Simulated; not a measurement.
# La2O2Se, PBE: a self-consistent calculation at fixed positions

Program: an electronic-structure code (development build), plane waves with its own PAW datasets. The cell matches entry 2310832 of the Crystallography Open Database, at 1.038 times its volume per atom.

## Input

Lengths are in Å, energies in eV and positions fractional. Keys for the starting density, mixing and convergence are left out.

```yaml
crystal:
  lattice:
    - [2.060509, 3.568902, 0.0]
    - [-2.060509, 3.568902, 0.0]
    - [0.0, 0.0, 7.213299]
  atoms:
    - { symbol: La, position: [0.3333, 0.3334, 0.29] }
    - { symbol: La, position: [0.6667, 0.6666, 0.71] }
    - { symbol: O, position: [0.3333, 0.3334, 0.62] }
    - { symbol: O, position: [0.6667, 0.6666, 0.38] }
    - { symbol: Se, position: [0.0, 0.0, 0.0] }
kpoints:
  mp_grid: { grid: [5, 5, 3], shift: [0.0, 0.0, 0.5] }
magnetization:
  spin_polarized: false
scf:
  occupations: { method: fermi_dirac }
  lower_state_search: "off"
hamiltonian:
  pseudopotentials: { kind: paw }
  xc: pbe
basis:
  ecutwfc: 420
```

## Result

- Free energy: -19114.6675 eV per cell, -3822.9335 eV per atom (its zero depends on the PAW datasets)
- Energy extrapolated to zero smearing: -19114.6675 eV per cell
- Valence electrons: 50
- k-points at the start of the run: 24
- Spin: not polarised

Electrons near each atom are the smooth valence density's integral over a sphere (radii in Å: La 1.40, O 0.95, Se 1.40). The spheres may overlap, only waves up to 11 Å⁻¹ are summed, and the values aren't ionic charges.

| Atom | Electrons |
|---|---|
| La 1 | 8.24 |
| La 2 | 8.24 |
| O 3 | 5.66 |
| O 4 | 5.66 |
| Se 5 | 15.12 |

Long-wave Fourier components of the smooth valence density, as its integral over the cell times exp(-iG·r), in electrons:

| h k l | d, Å | Re | Im |
|---|---|---|---|
| 0 0 1 | 7.213 | 2.10 | 0.00 |
| 0 0 2 | 3.607 | 3.63 | 0.00 |
| 0 1 0 | 3.569 | 1.80 | 0.00 |
| 1 0 0 | 3.569 | 1.81 | 0.00 |
| 1 1 0 | 3.569 | 1.81 | 0.00 |
| 0 1 1 | 3.199 | 14.2 | 0.00 |
| 0 1 -1 | 3.199 | 17.9 | 0.00 |
| 1 0 1 | 3.199 | 14.2 | 0.00 |
| 1 0 -1 | 3.199 | 17.9 | 0.00 |
| 1 1 1 | 3.199 | 17.9 | 0.00 |
| 1 1 -1 | 3.199 | 14.2 | 0.00 |
| 0 1 2 | 2.537 | 7.48 | 0.00 |
| 0 1 -2 | 2.537 | 16.4 | 0.00 |
| 1 0 2 | 2.537 | 7.48 | 0.00 |

This state isn't known to be the ground state.
